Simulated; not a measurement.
# P4O10, a composed functional: a self-consistent calculation at fixed positions

Program: an electronic-structure code (development build), plane waves with its own PAW datasets. The cell is strained, with displaced atoms. It was generated, and needn't be a real material.

## Input

Lengths are in Å, energies in eV and positions fractional. Keys for the starting density, mixing and convergence are left out.

```yaml
crystal:
  lattice:
    - [-0.001133, 4.085018, 2.651706]
    - [0.005343, -4.087483, 2.655505]
    - [8.213127, -0.005277, -2.647083]
  atoms:
    - { symbol: P, position: [0.351875, 0.004624, 0.350224] }
    - { symbol: P, position: [0.64036, 0.975686, 0.655787] }
    - { symbol: P, position: [0.752511, 0.935132, 0.162228] }
    - { symbol: P, position: [0.754385, 0.599999, 0.839103] }
    - { symbol: O, position: [0.506353, 0.343007, 0.39121] }
    - { symbol: O, position: [0.978572, 0.118034, 0.610351] }
    - { symbol: O, position: [0.844962, 0.189577, 0.095896] }
    - { symbol: O, position: [0.084799, 0.758232, 0.885743] }
    - { symbol: O, position: [0.450486, 0.816125, 0.239103] }
    - { symbol: O, position: [0.607323, 0.243166, 0.769739] }
    - { symbol: O, position: [0.986856, 0.843115, 0.275372] }
    - { symbol: O, position: [0.578011, 0.715075, 0.718573] }
    - { symbol: O, position: [0.36492, 0.839915, 0.49369] }
    - { symbol: O, position: [0.611126, 0.607825, 0.008572] }
kpoints:
  mp_grid: { grid: [4, 4, 3], shift: [0.0, 0.0, 0.0] }
magnetization:
  spin_polarized: false
scf:
  occupations: { method: fermi_dirac }
  lower_state_search: "off"
hamiltonian:
  pseudopotentials: { kind: paw }
  xc: { exchange: { rpw86: 0.73, slater: 0.27 }, correlation: lyp }
basis:
  ecutwfc: 420
```

## Result

- Free energy: -8683.8787 eV per cell, -620.2771 eV per atom (its zero depends on the PAW datasets)
- Energy extrapolated to zero smearing: -8683.8787 eV per cell
- Valence electrons: 80
- k-points at the start of the run: 26
- Spin: not polarised

Electrons near each atom are the smooth valence density's integral over a sphere (radii in Å: P 1.39, O 0.95). The spheres may overlap, only waves up to 11 Å⁻¹ are summed, and the values aren't ionic charges.

| Atom | Electrons |
|---|---|
| P 1 | 9.94 |
| P 2 | 9.44 |
| P 3 | 8.89 |
| P 4 | 9.38 |
| O 5 | 5.88 |
| O 6 | 5.66 |
| O 7 | 5.94 |
| O 8 | 5.92 |
| O 9 | 6.07 |
| O 10 | 6.07 |
| O 11 | 6.00 |
| O 12 | 6.24 |
| O 13 | 6.03 |
| O 14 | 5.84 |

Long-wave Fourier components of the smooth valence density, as its integral over the cell times exp(-iG·r), in electrons:

| h k l | d, Å | Re | Im |
|---|---|---|---|
| 0 0 1 | 8.215 | -1.15 | 0.03 |
| 0 1 0 | 4.300 | 11.4 | 11.8 |
| 0 1 -1 | 4.295 | -10.6 | 10.1 |
| 1 0 0 | 4.295 | -11.2 | 11.6 |
| 1 0 -1 | 4.294 | 12.6 | 10.9 |
| 0 0 2 | 4.108 | -8.47 | 0.41 |
| 1 -1 0 | 4.086 | 0.28 | 0.02 |
| 1 -1 -1 | 3.661 | 1.75 | -1.65 |
| 1 -1 1 | 3.656 | 2.04 | 0.22 |
| 0 1 1 | 3.459 | -5.59 | -1.18 |
| 1 0 1 | 3.454 | 0.66 | 9.10 |
| 1 0 -2 | 3.453 | -7.20 | 0.12 |
| 0 1 -2 | 3.451 | 0.59 | 4.91 |
| 1 -1 -2 | 2.899 | -22.0 | 2.74 |

This state isn't known to be the ground state.
